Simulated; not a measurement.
# Mg2V4O8, PBE: a self-consistent calculation at fixed positions

Program: an electronic-structure code (development build), plane waves with its own PAW datasets. The cell is strained, with displaced atoms. It was generated, and needn't be a real material.

## Input

Lengths are in Å, energies in eV and positions fractional. Keys for the starting density, mixing and convergence are left out.

```yaml
crystal:
  lattice:
    - [-0.079969, 4.278513, 4.332473]
    - [4.165656, 0.002329, 4.250175]
    - [4.105998, 4.136558, 0.061987]
  atoms:
    - { symbol: Mg, position: [0.993464, 0.001916, 0.016386] }
    - { symbol: Mg, position: [0.219987, 0.260463, 0.265188] }
    - { symbol: V, position: [0.640071, 0.605625, 0.611603] }
    - { symbol: V, position: [0.127056, 0.627105, 0.651398] }
    - { symbol: V, position: [0.643067, 0.614578, 0.13844] }
    - { symbol: V, position: [0.611187, 0.123599, 0.640658] }
    - { symbol: O, position: [0.395977, 0.401928, 0.373908] }
    - { symbol: O, position: [0.407715, 0.852125, 0.851216] }
    - { symbol: O, position: [0.368852, 0.393296, 0.850326] }
    - { symbol: O, position: [0.858393, 0.387279, 0.887326] }
    - { symbol: O, position: [0.843822, 0.37385, 0.391989] }
    - { symbol: O, position: [0.860566, 0.910658, 0.841003] }
    - { symbol: O, position: [0.405949, 0.825419, 0.368488] }
    - { symbol: O, position: [0.87107, 0.84434, 0.415691] }
kpoints:
  mp_grid: { grid: [4, 4, 4], shift: [0.5, 0.5, 0.0] }
magnetization:
  spin_polarized: false
scf:
  occupations: { method: fermi_dirac }
  lower_state_search: "off"
hamiltonian:
  pseudopotentials: { kind: paw }
  xc: pbe
basis:
  ecutwfc: 420
```

## Result

- Free energy: -20048.0390 eV per cell, -1432.0028 eV per atom (its zero depends on the PAW datasets)
- Energy extrapolated to zero smearing: -20047.8047 eV per cell
- Valence electrons: 120
- k-points at the start of the run: 32
- Spin: not polarised

Electrons near each atom are the smooth valence density's integral over a sphere (radii in Å: Mg 1.40, V 1.40, O 0.95). The spheres may overlap, only waves up to 11 Å⁻¹ are summed, and the values aren't ionic charges.

| Atom | Electrons |
|---|---|
| Mg 1 | 9.98 |
| Mg 2 | 9.61 |
| V 3 | 12.97 |
| V 4 | 12.80 |
| V 5 | 13.15 |
| V 6 | 12.87 |
| O 7 | 5.73 |
| O 8 | 5.70 |
| O 9 | 5.79 |
| O 10 | 5.75 |
| O 11 | 5.85 |
| O 12 | 5.77 |
| O 13 | 5.78 |
| O 14 | 5.75 |

Long-wave Fourier components of the smooth valence density, as its integral over the cell times exp(-iG·r), in electrons:

| h k l | d, Å | Re | Im |
|---|---|---|---|
| 1 0 0 | 4.982 | -7.58 | 11.5 |
| 1 1 1 | 4.857 | -12.7 | -6.46 |
| 0 1 0 | 4.856 | -11.6 | 7.90 |
| 0 0 1 | 4.763 | -9.37 | 9.14 |
| 1 1 0 | 4.258 | 2.22 | -1.08 |
| 1 0 1 | 4.203 | 3.32 | -1.65 |
| 0 1 1 | 4.174 | 2.22 | 0.77 |
| 2 1 1 | 3.043 | 14.5 | 2.37 |
| 1 -1 0 | 3.012 | 14.2 | 1.86 |
| 1 0 -1 | 2.987 | 14.0 | 0.10 |
| 1 2 1 | 2.975 | 15.0 | -1.86 |
| 0 1 -1 | 2.942 | 14.2 | -3.88 |
| 1 1 2 | 2.914 | 14.1 | -3.68 |
| 2 1 0 | 2.595 | 17.8 | 15.9 |

This state isn't known to be the ground state.
